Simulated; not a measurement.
# Mn2Ni2, PBE: a self-consistent calculation at fixed positions

Program: an electronic-structure code (development build), plane waves with its own PAW datasets. The cell is a known structure type with other elements put in, at an estimated volume. It was generated, and needn't be a real material.

## Input

Lengths are in Å, energies in eV and positions fractional. Keys for the starting density, mixing and convergence are left out.

```yaml
crystal:
  lattice:
    - [2.81296292, 0.0, 0.0]
    - [-0.62875906, 4.50928548, 0.0]
    - [0.0, 0.0, 4.00547503]
  atoms:
    - { symbol: Mn, position: [0.5887, 0.2816, 0.25], spin: 4.5, spin_axis: [1.0, 0.0, 0.0] }
    - { symbol: Mn, position: [0.4113, 0.7184, 0.75], spin: 4.5, spin_axis: [1.0, 0.0, 0.0] }
    - { symbol: Ni, position: [0.0387, 0.1748, 0.75], spin: 2, spin_axis: [1.0, 0.0, 0.0] }
    - { symbol: Ni, position: [0.9613, 0.8252, 0.25], spin: 2, spin_axis: [1.0, 0.0, 0.0] }
kpoints:
  mp_grid: { grid: [6, 4, 5], shift: [0.0, 0.0, 0.0] }
magnetization:
  noncollinear: true
  spin_orbit: false
  spin_spiral: { q: [0.5, 0.0, 0.0] }
scf:
  occupations: { method: fermi_dirac }
hamiltonian:
  pseudopotentials: { kind: paw }
  xc: pbe
basis:
  ecutwfc: 420
```

## Result

- Free energy: -19476.9373 eV per cell, -4869.2343 eV per atom (its zero depends on the PAW datasets)
- Energy extrapolated to zero smearing: -19476.8930 eV per cell
- Valence electrons: 66
- k-points at the start of the run: 42
- Spin: spinor wavefunctions

Electrons near each atom are the smooth valence density's integral over a sphere (radii in Å: Mn 1.40, Ni 1.38). The spheres may overlap, only waves up to 11 Å⁻¹ are summed, and the values aren't ionic charges. The spin moments are the program's own, under a smooth weight round each atom that overlaps its neighbours', so an atom can show some of a neighbour's spin and they needn't add up to the total. Each is in the spiral's frame at its atom.

| Atom | Electrons | Spin moment (x, y, z), μB |
|---|---|---|
| Mn 1 | 14.47 | 2.35, 2.10, 0.00 |
| Mn 2 | 14.47 | 2.35, -2.10, 0.00 |
| Ni 3 | 17.90 | 0.14, 0.02, 0.00 |
| Ni 4 | 17.90 | 0.14, -0.02, 0.00 |

Long-wave Fourier components of the smooth valence density, as the integral over the cell of the density times exp(-iG·r), in electrons:

| h k l | d, Å | Re | Im |
|---|---|---|---|
| 0 1 0 | 4.509 | 9.42 | 0.00 |
| 0 1 1 | 2.995 | 3.93 | 0.00 |
| 0 1 -1 | 2.995 | -3.93 | 0.00 |
| 1 0 0 | 2.786 | 8.67 | 0.00 |
| 1 -1 0 | 2.532 | 9.76 | 0.00 |
| 1 0 1 | 2.287 | 14.6 | 0.00 |
| 1 0 -1 | 2.287 | -14.6 | 0.00 |
| 0 2 0 | 2.255 | -28.8 | 0.00 |
| 1 1 0 | 2.236 | 16.6 | 0.00 |
| 1 -1 1 | 2.140 | -31.6 | 0.00 |
| 1 -1 -1 | 2.140 | 31.6 | 0.00 |
| 0 0 2 | 2.003 | -35.9 | 0.00 |
| 0 2 1 | 1.965 | 22.3 | 0.00 |
| 0 2 -1 | 1.965 | -22.3 | 0.00 |

This state isn't known to be the ground state.
